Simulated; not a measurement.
# K2PdCl4, r2SCAN +U: a self-consistent calculation at fixed positions

Program: an electronic-structure code (development build), plane waves with its own PAW datasets. The cell matches entry 1010082 of the Crystallography Open Database, at 0.991 times its volume per atom.

## Input

Lengths are in Å, energies in eV and positions fractional. Keys for the starting density, mixing and convergence are left out.

```yaml
crystal:
  lattice:
    - [7.018797, 0.0, 0.0]
    - [0.0, 7.018797, 0.0]
    - [0.0, 0.0, 4.087652]
  atoms:
    - { symbol: K, position: [0.0, 0.5, 0.5] }
    - { symbol: K, position: [0.5, 0.0, 0.5] }
    - { symbol: Pd, position: [0.0, 0.0, 0.0] }
    - { symbol: Cl, position: [0.23, 0.23, 0.0] }
    - { symbol: Cl, position: [0.77, 0.23, 0.0] }
    - { symbol: Cl, position: [0.77, 0.77, 0.0] }
    - { symbol: Cl, position: [0.23, 0.77, 0.0] }
kpoints:
  mp_grid: { grid: [3, 3, 5], shift: [0.0, 0.0, 0.0] }
magnetization:
  spin_polarized: false
scf:
  occupations: { method: cold, width: 0.0505 }
  lower_state_search: "off"
hamiltonian:
  pseudopotentials: { kind: paw }
  xc: r2scan
  hubbard:
    projectors: all-electron-ortho-atomic
    sites: [{ species: Pd, l: d, u_eff: 3.87 }]
basis:
  ecutwfc: 500
```

## Result

- Free energy: -14414.9719 eV per cell, -2059.2817 eV per atom (its zero depends on the PAW datasets)
- Energy extrapolated to zero smearing: -14414.9719 eV per cell
- Valence electrons: 64
- k-points at the start of the run: 9
- Spin: not polarised

Electrons near each atom are the smooth valence density's integral over a sphere (radii in Å: K 1.40, Pd 1.40, Cl 1.28). The spheres may overlap, only waves up to 11 Å⁻¹ are summed, and the values aren't ionic charges.

| Atom | Electrons |
|---|---|
| K 1 | 7.82 |
| K 2 | 7.82 |
| Pd 3 | 17.50 |
| Cl 4 | 6.28 |
| Cl 5 | 6.28 |
| Cl 6 | 6.28 |
| Cl 7 | 6.28 |

Eigenvalues of the Hubbard occupation matrices (for one spin):

- Pd 3 4d: 0.54 0.98 0.99 0.99 0.99

Long-wave Fourier components of the smooth valence density, as its integral over the cell times exp(-iG·r), in electrons:

| h k l | d, Å | Re | Im |
|---|---|---|---|
| 0 1 0 | 7.019 | 19.6 | 0.00 |
| 1 0 0 | 7.019 | 19.6 | 0.00 |
| 1 1 0 | 4.963 | 1.53 | 0.00 |
| 1 -1 0 | 4.963 | 1.53 | 0.00 |
| 0 0 1 | 4.088 | 20.8 | 0.00 |
| 0 1 1 | 3.532 | 15.0 | 0.00 |
| 0 1 -1 | 3.532 | 15.0 | 0.00 |
| 1 0 1 | 3.532 | 15.0 | 0.00 |
| 1 0 -1 | 3.532 | 15.0 | 0.00 |
| 0 2 0 | 3.509 | 7.78 | 0.00 |
| 2 0 0 | 3.509 | 7.78 | 0.00 |
| 1 1 1 | 3.155 | 22.7 | 0.00 |
| 1 1 -1 | 3.155 | 22.7 | 0.00 |
| 1 -1 1 | 3.155 | 22.7 | 0.00 |

This state isn't known to be the ground state.
